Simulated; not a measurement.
# FeNiCu2S4, PBE with spin-orbit coupling: a self-consistent calculation at fixed positions

Program: an electronic-structure code (development build), plane waves with its own PAW datasets. The cell is a known structure type with other elements put in, at an estimated volume. It was generated, and needn't be a real material.

## Input

Lengths are in Å, energies in eV and positions fractional. Keys for the starting density, mixing and convergence are left out.

```yaml
crystal:
  lattice:
    - [0.0, 5.31004715, 0.0]
    - [5.31004715, 0.0, 0.0]
    - [2.65502307, 2.65502307, -5.21522525]
  atoms:
    - { symbol: Fe, position: [0.0, 0.0, 0.0], spin: 4, spin_axis: [0.0, 1.0, 0.0] }
    - { symbol: Ni, position: [0.5, 0.5, 0.0], spin: 2, spin_axis: [0.0, 1.0, 0.0] }
    - { symbol: Cu, position: [0.25, 0.75, 0.5], spin: 1, spin_axis: [0.0, 1.0, 0.0] }
    - { symbol: Cu, position: [0.75, 0.25, 0.5], spin: 1, spin_axis: [0.0, 1.0, 0.0] }
    - { symbol: S, position: [0.377, 0.377, 0.736] }
    - { symbol: S, position: [0.623, 0.113, 0.264] }
    - { symbol: S, position: [0.887, 0.887, 0.736] }
    - { symbol: S, position: [0.113, 0.623, 0.264] }
kpoints:
  mp_grid: { grid: [4, 4, 4], shift: [0.0, 0.0, 0.0] }
magnetization:
  noncollinear: true
  spin_orbit: true
scf:
  occupations: { method: fermi_dirac }
hamiltonian:
  pseudopotentials: { kind: paw_fr }
  xc: pbe
basis:
  ecutwfc: 420
```

## Result

- Free energy: -27182.2502 eV per cell, -3397.7813 eV per atom (its zero depends on the PAW datasets)
- Energy extrapolated to zero smearing: -27182.1668 eV per cell
- Valence electrons: 96
- k-points at the start of the run: 26
- Spin: spinor wavefunctions
- Total spin moment of the cell: about (0.0, 2.1, 0.0) μB

Electrons near each atom are the smooth valence density's integral over a sphere (radii in Å: Fe 1.40, Ni 1.38, Cu 1.40, S 1.32). The spheres may overlap, only waves up to 11 Å⁻¹ are summed, and the values aren't ionic charges. The spin moments are the program's own, under a smooth weight round each atom that overlaps its neighbours', so an atom can show some of a neighbour's spin and they needn't add up to the total.

| Atom | Electrons | Spin moment (x, y, z), μB |
|---|---|---|
| Fe 1 | 15.62 | 0.00, 2.94, 0.00 |
| Ni 2 | 17.50 | 0.00, -0.93, 0.00 |
| Cu 3 | 18.95 | 0.00, -0.04, 0.00 |
| Cu 4 | 18.95 | 0.00, -0.04, 0.00 |
| S 5 | 5.44 | 0.00, 0.00, 0.00 |
| S 6 | 5.44 | 0.00, 0.00, 0.00 |
| S 7 | 5.44 | 0.00, 0.00, 0.00 |
| S 8 | 5.44 | 0.00, 0.00, 0.00 |

Long-wave Fourier components of the smooth valence density, as its integral over the cell times exp(-iG·r), in electrons:

| h k l | d, Å | Re | Im |
|---|---|---|---|
| 0 0 1 | 5.215 | -5.77 | 0.00 |
| 0 1 0 | 4.732 | -1.81 | 0.00 |
| 0 1 1 | 4.732 | -1.81 | 0.00 |
| 1 0 0 | 4.732 | -1.81 | 0.00 |
| 1 0 1 | 4.732 | -1.81 | 0.00 |
| 1 1 1 | 3.755 | -4.24 | 0.00 |
| 1 -1 0 | 3.755 | -4.24 | 0.00 |
| 1 1 0 | 3.047 | 54.2 | 10.6 |
| 1 1 2 | 3.047 | 54.2 | -10.6 |
| 1 -1 1 | 3.047 | 54.2 | 10.6 |
| 1 -1 -1 | 3.047 | 54.2 | -10.6 |
| 0 1 2 | 2.909 | -2.47 | 0.00 |
| 1 0 2 | 2.909 | -2.47 | 0.00 |
| 0 1 -1 | 2.909 | -2.47 | 0.00 |

This state isn't known to be the ground state.
